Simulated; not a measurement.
# Lu2I2O2, PBE: a self-consistent calculation at fixed positions

Program: an electronic-structure code (development build), plane waves with its own PAW datasets. The cell is strained, with displaced atoms. It was generated, and needn't be a real material.

## Input

Lengths are in Å, energies in eV and positions fractional. Keys for the starting density, mixing and convergence are left out.

```yaml
crystal:
  lattice:
    - [3.802696, 0.011849, 0.063423]
    - [0.011849, 3.817501, -0.017011]
    - [0.151041, -0.040512, 9.131589]
  atoms:
    - { symbol: Lu, position: [0.755837, 0.74624, 0.377773] }
    - { symbol: Lu, position: [0.232506, 0.242268, 0.619791] }
    - { symbol: I, position: [0.267879, 0.249556, 0.169823] }
    - { symbol: I, position: [0.769921, 0.74684, 0.833453] }
    - { symbol: O, position: [0.781829, 0.224458, 0.496081] }
    - { symbol: O, position: [0.232556, 0.785038, 0.504217] }
kpoints:
  mp_grid: { grid: [5, 5, 2], shift: [0.5, 0.5, 0.0] }
magnetization:
  spin_polarized: false
scf:
  occupations: { method: fermi_dirac }
  lower_state_search: "off"
hamiltonian:
  pseudopotentials: { kind: paw }
  xc: pbe
basis:
  ecutwfc: 420
```

## Result

- Free energy: -45635.6931 eV per cell, -7605.9488 eV per atom (its zero depends on the PAW datasets)
- Energy extrapolated to zero smearing: -45635.6931 eV per cell
- Valence electrons: 96
- k-points at the start of the run: 26
- Spin: not polarised

Electrons near each atom are the smooth valence density's integral over a sphere (radii in Å: Lu 1.40, I 1.40, O 0.95). The spheres may overlap, only waves up to 11 Å⁻¹ are summed, and the values aren't ionic charges.

| Atom | Electrons |
|---|---|
| Lu 1 | 23.03 |
| Lu 2 | 23.14 |
| I 3 | 15.15 |
| I 4 | 15.15 |
| O 5 | 5.80 |
| O 6 | 5.80 |

Long-wave Fourier components of the smooth valence density, as its integral over the cell times exp(-iG·r), in electrons:

| h k l | d, Å | Re | Im |
|---|---|---|---|
| 0 0 1 | 9.127 | -30.3 | -0.40 |
| 0 0 2 | 4.564 | -0.83 | 0.30 |
| 0 1 0 | 3.817 | 2.21 | -0.05 |
| 1 0 0 | 3.801 | 4.58 | 0.00 |
| 1 0 1 | 3.551 | 2.50 | 3.72 |
| 0 1 -1 | 3.533 | -7.68 | -0.25 |
| 0 1 1 | 3.510 | 3.04 | 1.16 |
| 1 0 -1 | 3.468 | -9.37 | -2.88 |
| 0 0 3 | 3.042 | -7.00 | 1.19 |
| 1 0 2 | 2.970 | -50.1 | 0.59 |
| 0 1 -2 | 2.941 | 52.3 | 1.21 |
| 0 1 2 | 2.915 | -48.4 | -1.64 |
| 1 0 -2 | 2.874 | 51.9 | -0.99 |
| 1 1 0 | 2.702 | -41.8 | -1.01 |

This state isn't known to be the ground state.
